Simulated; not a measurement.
# In2Nb6, r2SCAN: a self-consistent calculation at fixed positions

Program: an electronic-structure code (development build), plane waves with its own PAW datasets. The cell is a known structure type with other elements put in, then strained and with its atoms displaced. It was generated, and needn't be a real material.

## Input

Lengths are in Å, energies in eV and positions fractional. Keys for the starting density, mixing and convergence are left out.

```yaml
crystal:
  lattice:
    - [5.13508, 0.054483, -0.050102]
    - [0.054483, 5.157316, -0.020284]
    - [-0.050102, -0.020284, 5.343601]
  atoms:
    - { symbol: In, position: [0.999352, 0.005774, 0.000912] }
    - { symbol: In, position: [0.494186, 0.492449, 0.503776] }
    - { symbol: Nb, position: [0.247862, 0.000587, 0.498705] }
    - { symbol: Nb, position: [0.489148, 0.747984, 0.995096] }
    - { symbol: Nb, position: [0.741802, 0.998253, 0.495048] }
    - { symbol: Nb, position: [0.499968, 0.249582, 0.993561] }
    - { symbol: Nb, position: [0.007684, 0.493991, 0.744882] }
    - { symbol: Nb, position: [0.001639, 0.505901, 0.247855] }
kpoints:
  mp_grid: { grid: [4, 4, 4], shift: [0.5, 0.0, 0.5] }
magnetization:
  spin_polarized: false
scf:
  occupations: { method: gaussian, width: 0.2332 }
  lower_state_search: "off"
hamiltonian:
  pseudopotentials: { kind: paw }
  xc: r2scan
basis:
  ecutwfc: 500
```

## Result

- Free energy: -38605.5412 eV per cell, -4825.6926 eV per atom (its zero depends on the PAW datasets)
- Energy extrapolated to zero smearing: -38605.4048 eV per cell
- Valence electrons: 104
- k-points at the start of the run: 32
- Spin: not polarised

Electrons near each atom are the smooth valence density's integral over a sphere (radii in Å: In 1.40, Nb 1.40). The spheres may overlap, only waves up to 11 Å⁻¹ are summed, and the values aren't ionic charges.

| Atom | Electrons |
|---|---|
| In 1 | 11.96 |
| In 2 | 11.97 |
| Nb 3 | 11.55 |
| Nb 4 | 11.52 |
| Nb 5 | 11.53 |
| Nb 6 | 11.53 |
| Nb 7 | 11.48 |
| Nb 8 | 11.46 |

Long-wave Fourier components of the smooth valence density, as its integral over the cell times exp(-iG·r), in electrons:

| h k l | d, Å | Re | Im |
|---|---|---|---|
| 0 0 1 | 5.343 | -0.22 | 0.53 |
| 0 1 0 | 5.156 | -0.08 | -0.82 |
| 1 0 0 | 5.133 | -0.36 | -1.67 |
| 1 0 -1 | 3.737 | 0.79 | 0.69 |
| 0 1 -1 | 3.724 | 0.47 | 0.65 |
| 0 1 1 | 3.696 | 1.94 | -0.54 |
| 1 1 0 | 3.677 | 1.36 | 0.96 |
| 1 0 1 | 3.667 | 1.92 | -1.04 |
| 1 -1 0 | 3.600 | 0.57 | 0.72 |
| 1 1 -1 | 3.056 | 0.74 | -1.02 |
| 1 1 1 | 3.002 | 1.39 | -0.68 |
| 1 -1 -1 | 2.997 | 0.44 | 0.21 |
| 1 -1 1 | 2.974 | -0.65 | 0.53 |
| 0 0 2 | 2.671 | 25.4 | 0.38 |

This state isn't known to be the ground state.
